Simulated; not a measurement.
# MnMg7S8, PBE +U: a self-consistent calculation at fixed positions

Program: an electronic-structure code (development build), plane waves with its own PAW datasets. The cell is a crystal's, with a point defect. It was generated, and needn't be a real material.

## Input

Lengths are in Å, energies in eV and positions fractional. Keys for the starting density, mixing and convergence are left out.

```yaml
crystal:
  lattice:
    - [0.0, 5.26831367, 5.26831367]
    - [5.26831367, 0.0, 5.26831367]
    - [5.26831367, 5.26831367, 0.0]
  atoms:
    - { symbol: Mn, position: [0.0, 0.0, 0.0], spin: 4.0 }
    - { symbol: Mg, position: [0.0, 0.0, 0.5] }
    - { symbol: Mg, position: [0.0, 0.5, 0.0] }
    - { symbol: Mg, position: [0.0, 0.5, 0.5] }
    - { symbol: Mg, position: [0.5, 0.0, 0.0] }
    - { symbol: Mg, position: [0.5, 0.0, 0.5] }
    - { symbol: Mg, position: [0.5, 0.5, 0.0] }
    - { symbol: Mg, position: [0.5, 0.5, 0.5] }
    - { symbol: S, position: [0.25, 0.25, 0.25] }
    - { symbol: S, position: [0.262515737, 0.262515737, 0.737484263] }
    - { symbol: S, position: [0.262515737, 0.737484263, 0.262515737] }
    - { symbol: S, position: [0.262515737, 0.737484263, 0.737484263] }
    - { symbol: S, position: [0.737484263, 0.262515737, 0.262515737] }
    - { symbol: S, position: [0.737484263, 0.262515737, 0.737484263] }
    - { symbol: S, position: [0.737484263, 0.737484263, 0.262515737] }
    - { symbol: S, position: [0.75, 0.75, 0.75] }
kpoints:
  mp_grid: { grid: [3, 3, 3], shift: [0.0, 0.0, 0.0] }
magnetization:
  spin_polarized: true
scf:
  occupations: { method: fermi_dirac }
hamiltonian:
  pseudopotentials: { kind: paw }
  xc: pbe
  hubbard:
    projectors: all-electron-ortho-atomic
    sites: [{ species: Mn, l: d, u_eff: 2.58 }]
basis:
  ecutwfc: 420
total_charge: 1
```

## Result

- Free energy: -24608.5010 eV per cell, -1538.0313 eV per atom (its zero depends on the PAW datasets)
- Energy extrapolated to zero smearing: -24608.4239 eV per cell
- Valence electrons: 132
- k-points at the start of the run: 4
- Spin: collinear
- Total spin moment of the cell: about 4.2 μB

Electrons near each atom are the smooth valence density's integral over a sphere (radii in Å: Mn 1.40, Mg 1.40, S 1.32). The spheres may overlap, only waves up to 11 Å⁻¹ are summed, and the values aren't ionic charges. The spin moments are the program's own, from other spheres that don't overlap.

| Atom | Electrons | Spin moment, μB |
|---|---|---|
| Mn 1 | 13.62 | 4.49 |
| Mg 2 | 8.91 | 0.00 |
| Mg 3 | 8.91 | 0.00 |
| Mg 4 | 8.91 | 0.00 |
| Mg 5 | 8.91 | 0.00 |
| Mg 6 | 8.91 | 0.00 |
| Mg 7 | 8.91 | 0.00 |
| Mg 8 | 9.19 | 0.00 |
| S 9 | 5.39 | -0.04 |
| S 10 | 5.38 | -0.06 |
| S 11 | 5.38 | -0.06 |
| S 12 | 5.38 | -0.06 |
| S 13 | 5.38 | -0.06 |
| S 14 | 5.38 | -0.06 |
| S 15 | 5.38 | -0.06 |
| S 16 | 5.39 | -0.04 |

Eigenvalues of the Hubbard occupation matrices (spin up; spin down):

- Mn 1 3d: 0.97 0.97 1.00 1.00 1.00; 0.03 0.03 0.03 0.11 0.11

Long-wave Fourier components of the smooth valence density, as its integral over the cell times exp(-iG·r), in electrons:

| h k l | d, Å | Re | Im |
|---|---|---|---|
| 0 0 1 | 6.083 | 2.09 | 0.00 |
| 0 1 0 | 6.083 | 2.09 | 0.00 |
| 1 0 0 | 6.083 | 2.09 | 0.00 |
| 1 1 1 | 6.083 | 2.09 | 0.00 |
| 0 1 1 | 5.268 | 4.40 | 0.00 |
| 1 0 1 | 5.268 | 4.40 | 0.00 |
| 1 1 0 | 5.268 | 4.40 | 0.00 |
| 1 2 1 | 3.725 | 3.95 | 0.00 |
| 2 1 1 | 3.725 | 3.95 | 0.00 |
| 0 1 -1 | 3.725 | 3.95 | 0.00 |
| 1 0 -1 | 3.725 | 3.95 | 0.00 |
| 1 1 2 | 3.725 | 3.95 | 0.00 |
| 1 -1 0 | 3.725 | 3.95 | 0.00 |
| 0 2 1 | 3.177 | 3.78 | 0.00 |

This state isn't known to be the ground state.
